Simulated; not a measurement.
# K2Zn2Si2, a composed functional: a self-consistent calculation at fixed positions

Program: an electronic-structure code (development build), plane waves with its own PAW datasets. The cell is a known structure type with other elements put in, then strained and with its atoms displaced. It was generated, and needn't be a real material.

## Input

Lengths are in Å, energies in eV and positions fractional. Keys for the starting density, mixing and convergence are left out.

```yaml
crystal:
  lattice:
    - [4.19283, -0.008815, -0.007258]
    - [-2.10405, 3.659412, -0.012592]
    - [-0.016785, -0.04332, 9.703591]
  atoms:
    - { symbol: K, position: [0.071686, 0.034395, 0.984672] }
    - { symbol: K, position: [0.976722, 0.971911, 0.493399] }
    - { symbol: Zn, position: [0.351601, 0.695684, 0.73317] }
    - { symbol: Zn, position: [0.712682, 0.401011, 0.255207] }
    - { symbol: Si, position: [0.226809, 0.594841, 0.280478] }
    - { symbol: Si, position: [0.657212, 0.321512, 0.748714] }
kpoints:
  mp_grid: { grid: [5, 5, 2], shift: [0.0, 0.5, 0.5] }
magnetization:
  spin_polarized: false
scf:
  occupations: { method: fermi_dirac, width: 0.0709 }
  lower_state_search: "off"
hamiltonian:
  pseudopotentials: { kind: paw }
  xc: { exchange: { slater: 0.41, b88: 0.59 }, correlation: pbe }
basis:
  ecutwfc: 420
```

## Result

- Free energy: -10830.0010 eV per cell, -1805.0002 eV per atom (its zero depends on the PAW datasets)
- Energy extrapolated to zero smearing: -10829.9478 eV per cell
- Valence electrons: 50
- k-points at the start of the run: 25
- Spin: not polarised

Electrons near each atom are the smooth valence density's integral over a sphere (radii in Å: K 1.40, Zn 1.40, Si 1.40). The spheres may overlap, only waves up to 11 Å⁻¹ are summed, and the values aren't ionic charges.

| Atom | Electrons |
|---|---|
| K 1 | 7.85 |
| K 2 | 7.91 |
| Zn 3 | 11.40 |
| Zn 4 | 11.62 |
| Si 5 | 3.60 |
| Si 6 | 3.22 |

Long-wave Fourier components of the smooth valence density, as its integral over the cell times exp(-iG·r), in electrons:

| h k l | d, Å | Re | Im |
|---|---|---|---|
| 0 0 1 | 9.703 | -2.36 | 0.47 |
| 0 0 2 | 4.852 | -11.6 | 1.32 |
| 0 1 0 | 3.655 | -1.23 | 2.54 |
| 1 -1 0 | 3.644 | 0.93 | -2.62 |
| 1 0 0 | 3.630 | 2.89 | -0.39 |
| 0 1 -1 | 3.430 | 12.1 | -8.31 |
| 1 -1 1 | 3.413 | -12.6 | -2.87 |
| 0 1 1 | 3.410 | -10.6 | 2.17 |
| 1 -1 -1 | 3.409 | 13.9 | -0.80 |
| 1 0 -1 | 3.409 | -13.4 | 1.59 |
| 1 0 1 | 3.392 | 13.6 | -6.57 |
| 0 0 3 | 3.234 | 4.11 | 1.00 |
| 0 1 -2 | 2.932 | 18.3 | -3.80 |
| 1 0 -2 | 2.917 | 17.5 | -5.01 |

This state isn't known to be the ground state.
